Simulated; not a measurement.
# Yb, PBE: a self-consistent calculation at fixed positions

Program: an electronic-structure code (development build), plane waves with its own PAW datasets. The cell is a known structure type with other elements put in, then strained and with its atoms displaced. It was generated, and needn't be a real material.

## Input

Lengths are in Å, energies in eV and positions fractional. Keys for the starting density, mixing and convergence are left out.

```yaml
crystal:
  lattice:
    - [-1.903353, 1.852275, 1.91688]
    - [1.794428, -1.79783, 1.75351]
    - [1.956784, 1.851261, -1.862435]
  atoms:
    - { symbol: Yb, position: [0.000568, 0.027748, 0.029998] }
kpoints:
  mp_grid: { grid: [7, 7, 7], shift: [0.0, 0.5, 0.0] }
magnetization:
  spin_polarized: false
scf:
  occupations: { method: fermi_dirac }
  lower_state_search: "off"
hamiltonian:
  pseudopotentials: { kind: paw }
  xc: pbe
basis:
  ecutwfc: 420
```

## Result

- Free energy: -13794.7956 eV per cell, -13794.7956 eV per atom (its zero depends on the PAW datasets)
- Energy extrapolated to zero smearing: -13794.7643 eV per cell
- Valence electrons: 24
- k-points at the start of the run: 172
- Spin: not polarised

Electrons near each atom are the smooth valence density's integral over a sphere (radii in Å: Yb 1.40). The spheres may overlap, only waves up to 11 Å⁻¹ are summed, and the values aren't ionic charges.

| Atom | Electrons |
|---|---|
| Yb 1 | 22.22 |

Long-wave Fourier components of the smooth valence density, as its integral over the cell times exp(-iG·r), in electrons:

| h k l | d, Å | Re | Im |
|---|---|---|---|
| 1 0 -1 | 2.700 | 15.1 | 2.82 |
| 0 0 1 | 2.673 | 15.0 | -2.85 |
| 1 0 0 | 2.645 | 15.1 | -0.05 |
| 1 -1 0 | 2.594 | 14.7 | 2.53 |
| 0 1 -1 | 2.565 | 14.8 | 0.21 |
| 0 1 0 | 2.545 | 14.5 | -2.55 |
| 1 -1 -1 | 1.873 | 10.4 | 3.91 |
| 1 -1 1 | 1.851 | 10.9 | -0.19 |
| 1 1 -1 | 1.832 | 10.8 | 0.11 |
| 1 0 -2 | 1.559 | 7.93 | 3.11 |
| 2 -1 -1 | 1.544 | 7.85 | 2.92 |
| 2 0 -1 | 1.543 | 8.22 | 1.51 |
| 1 0 1 | 1.527 | 8.06 | -1.57 |
| 2 -1 0 | 1.527 | 8.10 | 1.37 |

This state isn't known to be the ground state.
